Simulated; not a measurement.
# NH3, LDA: a self-consistent calculation at fixed positions

Program: an electronic-structure code (development build), plane waves with its own PAW datasets. The system is an isolated atom, molecule or cluster in a periodic box.

## Input

Lengths are in Å, energies in eV and positions fractional. Keys for the starting density, mixing and convergence are left out.

```yaml
crystal:
  lattice:
    - [8.811872, 0.0, 0.0]
    - [0.0, 7.789713, 0.0]
    - [0.0, 0.0, 8.537749]
  atoms:
    - { symbol: "N", position: [0.489514688, 0.538477506, 0.520655175] }
    - { symbol: H, position: [0.407986847, 0.461522494, 0.566749199] }
    - { symbol: H, position: [0.50845331, 0.471154063, 0.421086128] }
    - { symbol: H, position: [0.592013153, 0.507814723, 0.578913872] }
kpoints:
  mp_grid: { grid: [1, 1, 1], shift: [0.0, 0.0, 0.0] }
magnetization:
  spin_polarized: false
scf:
  occupations: { method: gaussian, width: 0.0122 }
  lower_state_search: "off"
hamiltonian:
  pseudopotentials: { kind: paw }
  xc: lda
basis:
  ecutwfc: 420
```

## Result

- Free energy: -421.3490 eV per cell, -105.3372 eV per atom (its zero depends on the PAW datasets)
- Energy extrapolated to zero smearing: -421.3490 eV per cell
- Valence electrons: 8
- k-points at the start of the run: 1
- Spin: not polarised

Electrons near each atom are the smooth valence density's integral over a sphere (radii in Å: N 1.02, H 0.66). The spheres may overlap, only waves up to 11 Å⁻¹ are summed, and the values aren't ionic charges.

| Atom | Electrons |
|---|---|
| N 1 | 5.39 |
| H 2 | 0.96 |
| H 3 | 0.97 |
| H 4 | 0.88 |

Long-wave Fourier components of the smooth valence density, as its integral over the cell times exp(-iG·r), in electrons:

| h k l | d, Å | Re | Im |
|---|---|---|---|
| 1 0 0 | 8.812 | -7.34 | -0.32 |
| 0 0 1 | 8.538 | -7.27 | 0.98 |
| 0 1 0 | 7.790 | -7.21 | 1.02 |
| 1 0 1 | 6.132 | 6.72 | -0.53 |
| 1 0 -1 | 6.132 | 6.66 | 1.15 |
| 1 1 0 | 5.836 | 6.63 | -0.70 |
| 1 -1 0 | 5.836 | 6.62 | 1.24 |
| 0 1 1 | 5.755 | 6.42 | -1.86 |
| 0 1 -1 | 5.755 | 6.71 | -0.08 |
| 1 1 1 | 4.818 | -5.94 | 1.39 |
| 1 1 -1 | 4.818 | -6.18 | -0.08 |
| 1 -1 1 | 4.818 | -6.21 | -0.40 |
| 1 -1 -1 | 4.818 | -5.87 | -1.98 |
| 2 0 0 | 4.406 | 5.71 | 0.53 |

This state isn't known to be the ground state.
